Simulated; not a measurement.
# Mo4B4Co4Tl2TiIn, r2SCAN: a self-consistent calculation at fixed positions

Program: an electronic-structure code (development build), plane waves with its own PAW datasets. The cell is a stack of two films. It was generated, and needn't be a real material.

## Input

Lengths are in Å, energies in eV and positions fractional. Keys for the starting density, mixing and convergence are left out.

```yaml
crystal:
  lattice:
    - [5.265097, -0.122364, 0.07898]
    - [0.156201, -6.961905, 0.066578]
    - [0.094609, -0.062476, 6.384328]
  atoms:
    - { symbol: Mo, position: [0.906514, 0.24018, 0.124986] }
    - { symbol: Mo, position: [0.352047, 0.745747, 0.38423] }
    - { symbol: Mo, position: [0.412339, 0.394763, 0.127084] }
    - { symbol: Mo, position: [0.849087, 0.895736, 0.383171] }
    - { symbol: B, position: [0.147221, 0.92918, 0.128106] }
    - { symbol: B, position: [0.105406, 0.434755, 0.391693] }
    - { symbol: B, position: [0.64975, 0.707336, 0.127801] }
    - { symbol: B, position: [0.612625, 0.211576, 0.382374] }
    - { symbol: Co, position: [0.030723, 0.622622, 0.128116] }
    - { symbol: Co, position: [0.234877, 0.125352, 0.384456] }
    - { symbol: Co, position: [0.533086, 0.014996, 0.127593] }
    - { symbol: Co, position: [0.729463, 0.511605, 0.384623] }
    - { symbol: Tl, position: [0.902396, 0.77247, 0.74909] }
    - { symbol: Tl, position: [0.895252, 0.266851, 0.747151] }
    - { symbol: Ti, position: [0.396222, 0.020892, 0.745131] }
    - { symbol: In, position: [0.396479, 0.522327, 0.746211] }
kpoints:
  mp_grid: { grid: [4, 3, 3], shift: [0.5, 0.5, 0.0] }
magnetization:
  spin_polarized: false
scf:
  occupations: { method: fermi_dirac }
  lower_state_search: "off"
hamiltonian:
  pseudopotentials: { kind: paw }
  xc: r2scan
basis:
  ecutwfc: 500
```

## Result

- Free energy: -72047.9597 eV per cell, -4502.9975 eV per atom (its zero depends on the PAW datasets)
- Energy extrapolated to zero smearing: -72047.7125 eV per cell
- Valence electrons: 187
- k-points at the start of the run: 18
- Spin: not polarised

Electrons near each atom are the smooth valence density's integral over a sphere (radii in Å: Mo 1.40, B 1.15, Co 1.39, Tl 1.40, Ti 1.40, In 1.40). The spheres may overlap, only waves up to 11 Å⁻¹ are summed, and the values aren't ionic charges.

| Atom | Electrons |
|---|---|
| Mo 1 | 12.94 |
| Mo 2 | 12.84 |
| Mo 3 | 12.85 |
| Mo 4 | 12.90 |
| B 5 | 2.82 |
| B 6 | 2.78 |
| B 7 | 2.80 |
| B 8 | 2.86 |
| Co 9 | 17.17 |
| Co 10 | 17.17 |
| Co 11 | 17.19 |
| Co 12 | 17.22 |
| Tl 13 | 11.51 |
| Tl 14 | 11.53 |
| Ti 15 | 10.59 |
| In 16 | 11.63 |

Long-wave Fourier components of the smooth valence density, as its integral over the cell times exp(-iG·r), in electrons:

| h k l | d, Å | Re | Im |
|---|---|---|---|
| 0 1 0 | 6.955 | -0.23 | -0.35 |
| 0 0 1 | 6.381 | -3.90 | -40.2 |
| 1 0 0 | 5.259 | -0.46 | 0.58 |
| 0 1 1 | 4.746 | -3.89 | -7.83 |
| 0 1 -1 | 4.660 | -2.81 | -6.94 |
| 1 1 0 | 4.289 | -12.1 | -3.28 |
| 1 0 1 | 4.118 | 1.48 | 1.14 |
| 1 -1 0 | 4.107 | -5.68 | -13.0 |
| 1 0 -1 | 4.002 | -0.28 | 0.10 |
| 1 1 1 | 3.619 | -8.89 | 34.6 |
| 1 1 -1 | 3.503 | -4.48 | 13.2 |
| 0 2 0 | 3.478 | 13.6 | -15.6 |
| 1 -1 1 | 3.472 | -31.6 | 15.1 |
| 1 -1 -1 | 3.435 | -12.6 | 4.68 |

This state isn't known to be the ground state.
